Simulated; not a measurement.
# SrAu5, PBE with spin-orbit coupling: a self-consistent calculation at fixed positions

Program: an electronic-structure code (development build), plane waves with its own PAW datasets. The cell is a known structure type with other elements put in, at an estimated volume, with no exact symmetry. It was generated, and needn't be a real material.

## Input

Lengths are in Å, energies in eV and positions fractional. Keys for the starting density, mixing and convergence are left out.

```yaml
crystal:
  lattice:
    - [2.8102494, 5.04045827, -0.13958039]
    - [-2.99493235, 5.14708593, -0.17368279]
    - [0.02797519, -0.14836649, 4.70441682]
  atoms:
    - { symbol: Sr, position: [0.984086, 0.009767, 0.979508] }
    - { symbol: Au, position: [0.40169, 0.309757, 0.030435] }
    - { symbol: Au, position: [0.600176, 0.716274, 0.938933] }
    - { symbol: Au, position: [0.535038, 0.49981, 0.494408] }
    - { symbol: Au, position: [0.472626, 0.022797, 0.564658] }
    - { symbol: Au, position: [0.015201, 0.482515, 0.517548] }
kpoints:
  mp_grid: { grid: [4, 4, 4], shift: [0.0, 0.0, 0.5] }
magnetization:
  noncollinear: true
  spin_orbit: true
scf:
  occupations: { method: fermi_dirac }
hamiltonian:
  pseudopotentials: { kind: paw_fr }
  xc: pbe
basis:
  ecutwfc: 420
```

## Result

- Free energy: -69479.9329 eV per cell, -11579.9888 eV per atom (its zero depends on the PAW datasets)
- Energy extrapolated to zero smearing: -69479.8882 eV per cell
- Valence electrons: 105
- k-points at the start of the run: 32
- Spin: spinor wavefunctions, with every site's spin moment under 0.01 μB

Electrons near each atom are the smooth valence density's integral over a sphere (radii in Å: Sr 1.40, Au 1.40). The spheres may overlap, only waves up to 11 Å⁻¹ are summed, and the values aren't ionic charges.

| Atom | Electrons |
|---|---|
| Sr 1 | 7.99 |
| Au 2 | 17.86 |
| Au 3 | 17.99 |
| Au 4 | 17.89 |
| Au 5 | 17.97 |
| Au 6 | 17.77 |

Long-wave Fourier components of the smooth valence density, as the integral over the cell of the density times exp(-iG·r), in electrons:

| h k l | d, Å | Re | Im |
|---|---|---|---|
| 0 1 0 | 5.119 | -18.0 | -3.76 |
| 1 1 0 | 5.084 | -19.4 | -2.97 |
| 1 0 0 | 4.963 | -33.8 | 0.11 |
| 0 0 1 | 4.697 | -8.64 | 11.0 |
| 1 1 -1 | 3.562 | 2.74 | 13.0 |
| 0 1 -1 | 3.532 | 18.6 | -2.04 |
| 1 0 -1 | 3.449 | -0.17 | 5.11 |
| 0 1 1 | 3.394 | 5.91 | 7.38 |
| 1 0 1 | 3.376 | -6.58 | -3.72 |
| 1 1 1 | 3.348 | 16.1 | -2.74 |
| 1 2 0 | 2.973 | 16.0 | 1.24 |
| 1 -1 0 | 2.901 | 11.3 | -1.63 |
| 2 1 0 | 2.882 | 12.0 | 6.81 |
| 1 2 -1 | 2.583 | 31.7 | -7.54 |

This state isn't known to be the ground state.
